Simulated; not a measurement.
# SmH2, a composed functional: a self-consistent calculation at fixed positions

Program: an electronic-structure code (development build), plane waves with its own PAW datasets. The cell is strained, with displaced atoms. It was generated, and needn't be a real material.

## Input

Lengths are in Å, energies in eV and positions fractional. Keys for the starting density, mixing and convergence are left out.

```yaml
crystal:
  lattice:
    - [-0.014047, 2.559328, 2.698225]
    - [2.667463, 0.002826, 2.681353]
    - [2.688851, 2.563843, -0.018562]
  atoms:
    - { symbol: Sm, position: [0.999306, 0.063052, 0.960955] }
    - { symbol: H, position: [0.25752, 0.216657, 0.250138] }
    - { symbol: H, position: [0.796845, 0.690188, 0.780801] }
kpoints:
  mp_grid: { grid: [6, 6, 6], shift: [0.5, 0.5, 0.0] }
magnetization:
  spin_polarized: false
scf:
  occupations: { method: gaussian, width: 0.1716 }
  lower_state_search: "off"
hamiltonian:
  pseudopotentials: { kind: paw }
  xc:
    exchange: { pbe: { weight: 1.0, kappa: 0.911, mu: 0.2498 } }
    correlation: { pbe: { weight: 1.0, beta: 0.0381 } }
basis:
  ecutwfc: 420
```

## Result

- Free energy: -8328.0218 eV per cell, -2776.0073 eV per atom (its zero depends on the PAW datasets)
- Energy extrapolated to zero smearing: -8327.8670 eV per cell
- Valence electrons: 18
- k-points at the start of the run: 108
- Spin: not polarised

Electrons near each atom are the smooth valence density's integral over a sphere (radii in Å: Sm 1.40, H 0.66). The spheres may overlap, only waves up to 11 Å⁻¹ are summed, and the values aren't ionic charges.

| Atom | Electrons |
|---|---|
| Sm 1 | 13.78 |
| H 2 | 0.72 |
| H 3 | 0.73 |

Long-wave Fourier components of the smooth valence density, as the integral over the cell of the density times exp(-iG·r), in electrons:

| h k l | d, Å | Re | Im |
|---|---|---|---|
| 0 0 1 | 3.072 | 8.77 | 2.13 |
| 1 0 0 | 3.064 | 9.06 | 0.00 |
| 1 1 1 | 3.044 | 8.49 | -1.28 |
| 0 1 0 | 3.040 | 7.98 | -3.39 |
| 1 1 0 | 2.699 | 5.73 | -3.18 |
| 0 1 1 | 2.685 | 6.22 | -1.46 |
| 1 0 1 | 2.560 | 5.79 | 2.20 |
| 1 0 -1 | 1.916 | 5.56 | -1.20 |
| 1 2 1 | 1.891 | 4.85 | -2.09 |
| 0 1 -1 | 1.858 | 4.39 | -2.33 |
| 2 1 1 | 1.857 | 5.27 | -0.75 |
| 1 1 2 | 1.855 | 5.30 | 0.38 |
| 1 -1 0 | 1.850 | 4.85 | 1.33 |
| 1 1 -1 | 1.625 | 2.58 | -1.93 |

A later search on this cell and these settings reached a state 4.7 meV per atom lower, so the state above isn't the ground state. Spin polarisation was switched off, and a magnetic state may lie much lower.
